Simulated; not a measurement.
# Li4Fe2Si2O8, a composed functional: a self-consistent calculation at fixed positions

Program: an electronic-structure code (development build), plane waves with its own PAW datasets. The cell matches entry 7021867 of the Crystallography Open Database, at 0.995 times its volume per atom.

## Input

Lengths are in Å, energies in eV and positions fractional. Keys for the starting density, mixing and convergence are left out.

```yaml
crystal:
  lattice:
    - [6.26768206, 0.0, 0.0]
    - [0.0, 5.34292244, 0.0]
    - [0.0, 0.0, 4.96424046]
  atoms:
    - { symbol: Li, position: [0.24615, 0.33081, 0.00692] }
    - { symbol: Li, position: [0.25385, 0.66919, 0.50692] }
    - { symbol: Li, position: [0.75385, 0.33081, 0.00692] }
    - { symbol: Li, position: [0.74615, 0.66919, 0.50692] }
    - { symbol: Fe, position: [0.5, 0.82806, 0.99801] }
    - { symbol: Fe, position: [0.0, 0.17194, 0.49801] }
    - { symbol: Si, position: [0.0, 0.83175, 0.00943] }
    - { symbol: Si, position: [0.5, 0.16825, 0.50943] }
    - { symbol: O, position: [0.21837, 0.68523, 0.89528] }
    - { symbol: O, position: [0.28163, 0.31477, 0.39528] }
    - { symbol: O, position: [0.78163, 0.68523, 0.89528] }
    - { symbol: O, position: [0.71837, 0.31477, 0.39528] }
    - { symbol: O, position: [0.0, 0.12537, 0.92156] }
    - { symbol: O, position: [0.5, 0.87463, 0.42156] }
    - { symbol: O, position: [0.5, 0.17326, 0.84733] }
    - { symbol: O, position: [0.0, 0.82674, 0.34733] }
kpoints:
  mp_grid: { grid: [3, 4, 4], shift: [0.5, 0.5, 0.5] }
magnetization:
  spin_polarized: false
scf:
  occupations: { method: fermi_dirac }
  lower_state_search: "off"
hamiltonian:
  pseudopotentials: { kind: paw }
  xc: { exchange: rpbe, correlation: vwn5 }
basis:
  ecutwfc: 420
```

## Result

- Free energy: -15794.5735 eV per cell, -987.1608 eV per atom (its zero depends on the PAW datasets)
- Energy extrapolated to zero smearing: -15794.3490 eV per cell
- Valence electrons: 100
- k-points at the start of the run: 8
- Spin: not polarised

Electrons near each atom are the smooth valence density's integral over a sphere (radii in Å: Li 1.40, Fe 1.40, Si 1.40, O 0.95). The spheres may overlap, only waves up to 11 Å⁻¹ are summed, and the values aren't ionic charges.

| Atom | Electrons |
|---|---|
| Li 1 | 3.70 |
| Li 2 | 3.70 |
| Li 3 | 3.70 |
| Li 4 | 3.70 |
| Fe 5 | 15.71 |
| Fe 6 | 15.71 |
| Si 7 | 6.71 |
| Si 8 | 6.71 |
| O 9 | 5.86 |
| O 10 | 5.86 |
| O 11 | 5.86 |
| O 12 | 5.86 |
| O 13 | 5.88 |
| O 14 | 5.88 |
| O 15 | 5.86 |
| O 16 | 5.86 |

Long-wave Fourier components of the smooth valence density, as its integral over the cell times exp(-iG·r), in electrons:

| h k l | d, Å | Re | Im |
|---|---|---|---|
| 0 1 0 | 5.343 | 15.3 | 0.00 |
| 1 1 0 | 4.066 | 0.00 | -14.4 |
| 1 -1 0 | 4.066 | 0.00 | 14.4 |
| 1 0 1 | 3.892 | -15.7 | -1.60 |
| 1 0 -1 | 3.892 | -15.7 | 1.60 |
| 0 1 1 | 3.637 | -1.04 | 20.4 |
| 0 1 -1 | 3.637 | 1.04 | 20.4 |
| 1 1 1 | 3.146 | -7.94 | -1.50 |
| 1 1 -1 | 3.146 | -7.94 | 1.50 |
| 1 -1 1 | 3.146 | -7.94 | -1.50 |
| 1 -1 -1 | 3.146 | -7.94 | 1.50 |
| 2 0 0 | 3.134 | 18.9 | 0.00 |
| 2 1 0 | 2.703 | 30.6 | 0.00 |
| 2 -1 0 | 2.703 | 30.6 | 0.00 |

This state isn't known to be the ground state.
